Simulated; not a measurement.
# W2P2O10, a composed functional +U: a self-consistent calculation at fixed positions

Program: an electronic-structure code (development build), plane waves with its own PAW datasets. The cell is a known structure type with other elements put in, at an estimated volume. It was generated, and needn't be a real material.

## Input

Lengths are in Å, energies in eV and positions fractional. Keys for the starting density, mixing and convergence are left out.

```yaml
crystal:
  lattice:
    - [3.69274758, 3.59722079, 0.0]
    - [3.69274758, -3.59722079, 0.0]
    - [3.45126229, 0.0, -6.39749075]
  atoms:
    - { symbol: W, position: [0.7413, 0.2587, 0.5] }
    - { symbol: W, position: [0.2587, 0.7413, 0.0] }
    - { symbol: P, position: [0.84884, 0.61936, 0.7769] }
    - { symbol: P, position: [0.61936, 0.84884, 0.2769] }
    - { symbol: O, position: [0.06938, 0.41242, 0.2719] }
    - { symbol: O, position: [0.41242, 0.06938, 0.7719] }
    - { symbol: O, position: [0.91114, 0.87586, 0.5856] }
    - { symbol: O, position: [0.87586, 0.91114, 0.0856] }
    - { symbol: O, position: [0.09466, 0.54734, 0.8585] }
    - { symbol: O, position: [0.54734, 0.09466, 0.3585] }
    - { symbol: O, position: [0.7976, 0.3784, 0.72023] }
    - { symbol: O, position: [0.3784, 0.7976, 0.22023] }
    - { symbol: O, position: [0.5537, 0.5449, 0.9492] }
    - { symbol: O, position: [0.5449, 0.5537, 0.4492] }
kpoints:
  mp_grid: { grid: [4, 4, 3], shift: [0.0, 0.0, 0.0] }
magnetization:
  spin_polarized: false
scf:
  occupations: { method: fermi_dirac }
  lower_state_search: "off"
hamiltonian:
  pseudopotentials: { kind: paw }
  xc: { exchange: pbe, correlation: lyp }
  hubbard:
    projectors: all-electron-ortho-atomic
    sites: [{ species: W, l: d, u: 3.73, j: 0.43 }]
basis:
  ecutwfc: 420
```

## Result

- Free energy: -27932.8235 eV per cell, -1995.2017 eV per atom (its zero depends on the PAW datasets)
- Energy extrapolated to zero smearing: -27932.7053 eV per cell
- Valence electrons: 98
- k-points at the start of the run: 17
- Spin: not polarised

Electrons near each atom are the smooth valence density's integral over a sphere (radii in Å: W 1.40, P 1.39, O 0.95). The spheres may overlap, only waves up to 11 Å⁻¹ are summed, and the values aren't ionic charges.

| Atom | Electrons |
|---|---|
| W 1 | 13.12 |
| W 2 | 13.12 |
| P 3 | 9.95 |
| P 4 | 9.95 |
| O 5 | 5.75 |
| O 6 | 5.75 |
| O 7 | 5.94 |
| O 8 | 5.94 |
| O 9 | 5.90 |
| O 10 | 5.90 |
| O 11 | 6.03 |
| O 12 | 6.03 |
| O 13 | 6.03 |
| O 14 | 6.03 |

Eigenvalues of the Hubbard occupation matrices (for one spin):

- W 1 5d: 0.31 0.33 0.34 0.37 0.54
- W 2 5d: 0.31 0.33 0.34 0.37 0.54

Long-wave Fourier components of the smooth valence density, as the integral over the cell of the density times exp(-iG·r), in electrons:

| h k l | d, Å | Re | Im |
|---|---|---|---|
| 0 1 0 | 4.823 | -6.10 | 9.20 |
| 1 0 0 | 4.823 | -6.10 | 9.20 |
| 0 1 1 | 4.736 | 0.85 | 16.0 |
| 1 0 1 | 4.736 | -0.85 | -16.0 |
| 1 -1 0 | 3.597 | -20.3 | 0.00 |
| 0 1 -1 | 3.329 | -7.16 | 24.6 |
| 1 0 -1 | 3.329 | 7.16 | -24.6 |
| 1 1 0 | 3.250 | 10.7 | 0.62 |
| 0 1 2 | 3.244 | 2.98 | -5.74 |
| 1 0 2 | 3.244 | 2.98 | -5.74 |
| 0 0 2 | 3.199 | 4.25 | 6.65 |
| 1 1 2 | 3.146 | 32.6 | -0.26 |
| 1 -1 1 | 3.135 | 14.3 | 3.90 |
| 1 -1 -1 | 3.135 | -14.3 | 3.90 |

This state isn't known to be the ground state.
